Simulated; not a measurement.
# S4Rb4Mn2, a composed functional: a self-consistent calculation at fixed positions

Program: an electronic-structure code (development build), plane waves with its own PAW datasets. The cell is strained, with displaced atoms. It was generated, and needn't be a real material.

## Input

Lengths are in Å, energies in eV and positions fractional. Keys for the starting density, mixing and convergence are left out.

```yaml
crystal:
  lattice:
    - [0.005765, -0.149619, 6.421132]
    - [7.384458, 0.070314, 0.006519]
    - [3.754238, 6.669667, -3.363462]
  atoms:
    - { symbol: S, position: [0.878259, 0.301481, 0.788317] }
    - { symbol: S, position: [0.106768, 0.702091, 0.204604] }
    - { symbol: S, position: [0.579084, 0.09126, 0.205785] }
    - { symbol: S, position: [0.39069, 0.903121, 0.802493] }
    - { symbol: Rb, position: [0.147339, 0.192195, 0.293385] }
    - { symbol: Rb, position: [0.853154, 0.811824, 0.71371] }
    - { symbol: Rb, position: [0.360651, 0.502845, 0.711127] }
    - { symbol: Rb, position: [0.661739, 0.483415, 0.299916] }
    - { symbol: Mn, position: [0.2651, 0.988377, 0.012703] }
    - { symbol: Mn, position: [0.733854, 0.983755, 0.995931] }
kpoints:
  mp_grid: { grid: [3, 3, 3], shift: [0.5, 0.5, 0.5] }
magnetization:
  spin_polarized: false
scf:
  occupations: { method: methfessel_paxton, width: 0.1876 }
  lower_state_search: "off"
hamiltonian:
  pseudopotentials: { kind: paw }
  xc: { exchange: { pbe: 0.67, slater: 0.33 }, correlation: pbe }
basis:
  ecutwfc: 420
```

## Result

- Free energy: -24175.1303 eV per cell, -2417.5130 eV per atom (its zero depends on the PAW datasets)
- Energy extrapolated to zero smearing: -24175.1290 eV per cell
- Valence electrons: 90
- k-points at the start of the run: 14
- Spin: not polarised

Electrons near each atom are the smooth valence density's integral over a sphere (radii in Å: S 1.32, Rb 1.40, Mn 1.40). The spheres may overlap, only waves up to 11 Å⁻¹ are summed, and the values aren't ionic charges.

| Atom | Electrons |
|---|---|
| S 1 | 5.15 |
| S 2 | 5.20 |
| S 3 | 5.22 |
| S 4 | 5.24 |
| Rb 5 | 7.46 |
| Rb 6 | 7.46 |
| Rb 7 | 7.46 |
| Rb 8 | 7.46 |
| Mn 9 | 14.14 |
| Mn 10 | 14.09 |

Long-wave Fourier components of the smooth valence density, as its integral over the cell times exp(-iG·r), in electrons:

| h k l | d, Å | Re | Im |
|---|---|---|---|
| 0 0 1 | 6.553 | 25.6 | -0.53 |
| 0 1 1 | 6.487 | 21.7 | 2.27 |
| 0 1 0 | 6.380 | 23.4 | 1.85 |
| 1 0 -1 | 5.873 | -0.56 | -0.33 |
| 1 0 0 | 5.658 | -3.09 | 0.17 |
| 1 1 0 | 4.849 | -1.28 | -0.64 |
| 1 -1 -1 | 4.837 | 1.09 | -1.00 |
| 1 -1 -2 | 3.985 | -3.39 | 0.91 |
| 1 1 -1 | 3.941 | 1.81 | -1.19 |
| 1 1 1 | 3.856 | -8.24 | 1.59 |
| 1 -1 0 | 3.805 | 0.39 | -1.28 |
| 0 1 2 | 3.792 | 31.8 | 0.91 |
| 0 1 -1 | 3.728 | 33.2 | 3.52 |
| 1 0 -2 | 3.693 | 0.58 | -0.06 |

This state isn't known to be the ground state.
